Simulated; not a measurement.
# Ba2OsO6Mg, a composed functional: a self-consistent calculation at fixed positions

Program: an electronic-structure code (development build), plane waves with its own PAW datasets. The cell is a known structure type with other elements put in, at an estimated volume. It was generated, and needn't be a real material.

## Input

Lengths are in Å, energies in eV and positions fractional. Keys for the starting density, mixing and convergence are left out.

```yaml
crystal:
  lattice:
    - [0.0, 4.04947, 4.04947]
    - [4.04947, 0.0, 4.04947]
    - [4.04947, 4.04947, 0.0]
  atoms:
    - { symbol: Ba, position: [0.25, 0.25, 0.25] }
    - { symbol: Ba, position: [0.75, 0.75, 0.75] }
    - { symbol: Os, position: [0.0, 0.0, 0.0] }
    - { symbol: O, position: [0.7575, 0.2425, 0.2425] }
    - { symbol: O, position: [0.2425, 0.7575, 0.2425] }
    - { symbol: O, position: [0.2425, 0.7575, 0.7575] }
    - { symbol: O, position: [0.7575, 0.2425, 0.7575] }
    - { symbol: O, position: [0.2425, 0.2425, 0.7575] }
    - { symbol: O, position: [0.7575, 0.7575, 0.2425] }
    - { symbol: Mg, position: [0.5, 0.5, 0.5] }
kpoints:
  mp_grid: { grid: [2, 2, 2], shift: [0, 0, 0] }
magnetization:
  spin_polarized: false
scf:
  occupations: { method: fermi_dirac, width: 0.1478 }
hamiltonian:
  pseudopotentials: { kind: paw }
  xc:
    exchange: pbe
    correlation: pbe
    exx: { coeff: 0.433, omega: 0.13 }
basis:
  ecutwfc: 420
```

## Result

The hybrid ran on the mesh above. Its free energy and density were then corrected to a 4×4×4 mesh, by adding the change that a PBE run showed between the two meshes.

- Free energy: -28634.6970 eV per cell, -2863.4697 eV per atom (its zero depends on the PAW datasets)
- Valence electrons: 82
- k-points at the start of the run: 3
- Spin: not polarised

Electrons near each atom are the smooth valence density's integral over a sphere (radii in Å: Ba 1.40, Os 1.40, O 0.95, Mg 1.40). The spheres may overlap, only waves up to 11 Å⁻¹ are summed, and the values aren't ionic charges.

| Atom | Electrons |
|---|---|
| Ba 1 | 7.39 |
| Ba 2 | 7.39 |
| Os 3 | 15.40 |
| O 4 | 5.74 |
| O 5 | 5.74 |
| O 6 | 5.74 |
| O 7 | 5.74 |
| O 8 | 5.74 |
| O 9 | 5.74 |
| Mg 10 | 9.59 |

Long-wave Fourier components of the smooth valence density, as its integral over the cell times exp(-iG·r), in electrons:

| h k l | d, Å | Re | Im |
|---|---|---|---|
| 0 0 1 | 4.676 | 5.26 | 0.00 |
| 0 1 0 | 4.676 | 5.26 | 0.00 |
| 1 0 0 | 4.676 | 5.26 | 0.00 |
| 1 1 1 | 4.676 | 5.26 | 0.00 |
| 0 1 1 | 4.050 | 18.9 | 0.00 |
| 1 0 1 | 4.050 | 18.9 | 0.00 |
| 1 1 0 | 4.050 | 18.9 | 0.00 |
| 0 1 -1 | 2.863 | 12.8 | 0.00 |
| 1 0 -1 | 2.863 | 12.8 | 0.00 |
| 1 1 2 | 2.863 | 12.8 | 0.00 |
| 1 2 1 | 2.863 | 12.8 | 0.00 |
| 1 -1 0 | 2.863 | 12.8 | 0.00 |
| 2 1 1 | 2.863 | 12.8 | 0.00 |
| 0 1 2 | 2.442 | 0.07 | 0.00 |

This state isn't known to be the ground state.
